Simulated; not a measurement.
# Fe4Se4, a composed functional: a self-consistent calculation at fixed positions

Program: an electronic-structure code (development build), plane waves with its own PAW datasets. The cell is strained, with displaced atoms. It was generated, and needn't be a real material.

## Input

Lengths are in Å, energies in eV and positions fractional. Keys for the starting density, mixing and convergence are left out.

```yaml
crystal:
  lattice:
    - [5.415258, 3.123056, -0.060476]
    - [-1.842458, 3.187785, -0.013969]
    - [3.590831, -0.080696, 5.88436]
  atoms:
    - { symbol: Fe, position: [0.00231, 0.001638, 0.995171] }
    - { symbol: Fe, position: [0.50101, 0.497152, 0.011998] }
    - { symbol: Fe, position: [0.255806, 0.75363, 0.498351] }
    - { symbol: Fe, position: [0.736945, 0.249013, 0.503027] }
    - { symbol: Se, position: [0.04209, 0.642949, 0.250741] }
    - { symbol: Se, position: [0.533382, 0.135135, 0.260648] }
    - { symbol: Se, position: [0.459519, 0.884975, 0.748137] }
    - { symbol: Se, position: [0.958655, 0.369445, 0.755343] }
kpoints:
  mp_grid: { grid: [2, 3, 2], shift: [0, 0, 0] }
magnetization:
  spin_polarized: false
scf:
  occupations: { method: fermi_dirac }
hamiltonian:
  pseudopotentials: { kind: paw }
  xc:
    exchange: pbe
    correlation: pbe
    exx: { coeff: 0.476, omega: 0.119 }
basis:
  ecutwfc: 420
```

## Result

The hybrid ran on the mesh above. Its free energy and density were then corrected to a 3×5×3 mesh, by adding the change that a PBE run showed between the two meshes.

- Free energy: -39800.7159 eV per cell, -4975.0895 eV per atom (its zero depends on the PAW datasets)
- Valence electrons: 128
- k-points at the start of the run: 8
- Spin: not polarised

Electrons near each atom are the smooth valence density's integral over a sphere (radii in Å: Fe 1.40, Se 1.40). The spheres may overlap, only waves up to 11 Å⁻¹ are summed, and the values aren't ionic charges.

| Atom | Electrons |
|---|---|
| Fe 1 | 15.40 |
| Fe 2 | 15.36 |
| Fe 3 | 15.45 |
| Fe 4 | 15.42 |
| Se 5 | 15.23 |
| Se 6 | 15.30 |
| Se 7 | 15.26 |
| Se 8 | 15.25 |

Long-wave Fourier components of the smooth valence density, as the integral over the cell of the density times exp(-iG·r), in electrons:

| h k l | d, Å | Re | Im |
|---|---|---|---|
| 0 0 1 | 5.907 | -0.77 | -0.50 |
| 1 0 0 | 5.569 | -1.86 | -0.83 |
| 1 0 1 | 5.481 | 1.97 | 1.50 |
| 0 1 -1 | 3.523 | -2.80 | -1.88 |
| 0 1 0 | 3.507 | 1.64 | -0.82 |
| 1 0 -1 | 3.361 | 3.77 | -1.45 |
| 1 0 2 | 3.303 | -1.05 | 2.63 |
| 1 -1 1 | 3.174 | 22.7 | -1.11 |
| 1 1 0 | 3.171 | 25.2 | 1.09 |
| 2 0 1 | 3.125 | 24.6 | 0.02 |
| 0 0 2 | 2.953 | 1.92 | 0.83 |
| 1 1 -1 | 2.813 | -36.2 | 0.59 |
| 1 -1 0 | 2.800 | -34.8 | -3.15 |
| 1 -1 2 | 2.792 | 35.1 | -1.26 |

This state isn't known to be the ground state. Spin polarisation was switched off, and a magnetic state may lie much lower.
